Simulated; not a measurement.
# Hg2Cs4Se4, r2SCAN: a self-consistent calculation at fixed positions

Program: an electronic-structure code (development build), plane waves with its own PAW datasets. The cell is strained, with displaced atoms. It was generated, and needn't be a real material.

## Input

Lengths are in Å, energies in eV and positions fractional. Keys for the starting density, mixing and convergence are left out.

```yaml
crystal:
  lattice:
    - [7.960316, 0.047419, 0.050805]
    - [0.059848, 10.089676, 0.076271]
    - [0.029243, 0.034784, 4.566601]
  atoms:
    - { symbol: Hg, position: [0.496694, 0.499981, 0.98109] }
    - { symbol: Hg, position: [0.993249, 0.001806, 0.996328] }
    - { symbol: Cs, position: [0.401398, 0.832897, 0.485518] }
    - { symbol: Cs, position: [0.600714, 0.168381, 0.504634] }
    - { symbol: Cs, position: [0.891205, 0.662862, 0.491808] }
    - { symbol: Cs, position: [0.11045, 0.325912, 0.49993] }
    - { symbol: Se, position: [0.220575, 0.59231, 0.977526] }
    - { symbol: Se, position: [0.771135, 0.403709, 0.992448] }
    - { symbol: Se, position: [0.744349, 0.906779, 0.001864] }
    - { symbol: Se, position: [0.276162, 0.094004, 0.999333] }
kpoints:
  mp_grid: { grid: [3, 2, 4], shift: [0.0, 0.0, 0.5] }
magnetization:
  spin_polarized: false
scf:
  occupations: { method: fermi_dirac }
  lower_state_search: "off"
hamiltonian:
  pseudopotentials: { kind: paw }
  xc: r2scan
basis:
  ecutwfc: 500
```

## Result

- Free energy: -72321.6032 eV per cell, -7232.1603 eV per atom (its zero depends on the PAW datasets)
- Energy extrapolated to zero smearing: -72321.6032 eV per cell
- Valence electrons: 140
- k-points at the start of the run: 12
- Spin: not polarised

Electrons near each atom are the smooth valence density's integral over a sphere (radii in Å: Hg 1.40, Cs 1.40, Se 1.40). The spheres may overlap, only waves up to 11 Å⁻¹ are summed, and the values aren't ionic charges.

| Atom | Electrons |
|---|---|
| Hg 1 | 18.73 |
| Hg 2 | 18.83 |
| Cs 3 | 6.70 |
| Cs 4 | 6.70 |
| Cs 5 | 6.70 |
| Cs 6 | 6.70 |
| Se 7 | 15.12 |
| Se 8 | 15.12 |
| Se 9 | 15.32 |
| Se 10 | 15.09 |

Long-wave Fourier components of the smooth valence density, as its integral over the cell times exp(-iG·r), in electrons:

| h k l | d, Å | Re | Im |
|---|---|---|---|
| 0 1 0 | 10.088 | 0.14 | -0.93 |
| 1 0 0 | 7.959 | 1.20 | 0.71 |
| 1 1 0 | 6.285 | 17.9 | 2.24 |
| 1 -1 0 | 6.213 | 19.1 | 0.09 |
| 0 2 0 | 5.044 | 42.5 | -0.57 |
| 0 0 1 | 4.566 | 64.3 | 4.10 |
| 1 2 0 | 4.283 | -37.2 | 0.55 |
| 1 -2 0 | 4.238 | 38.5 | 0.05 |
| 0 1 1 | 4.184 | 0.45 | -3.98 |
| 0 1 -1 | 4.136 | 0.08 | 3.24 |
| 1 0 1 | 3.982 | 3.11 | -0.32 |
| 2 0 0 | 3.980 | -14.9 | 3.81 |
| 1 0 -1 | 3.939 | 0.66 | 1.64 |
| 1 1 1 | 3.728 | 29.2 | 5.56 |

This state isn't known to be the ground state.
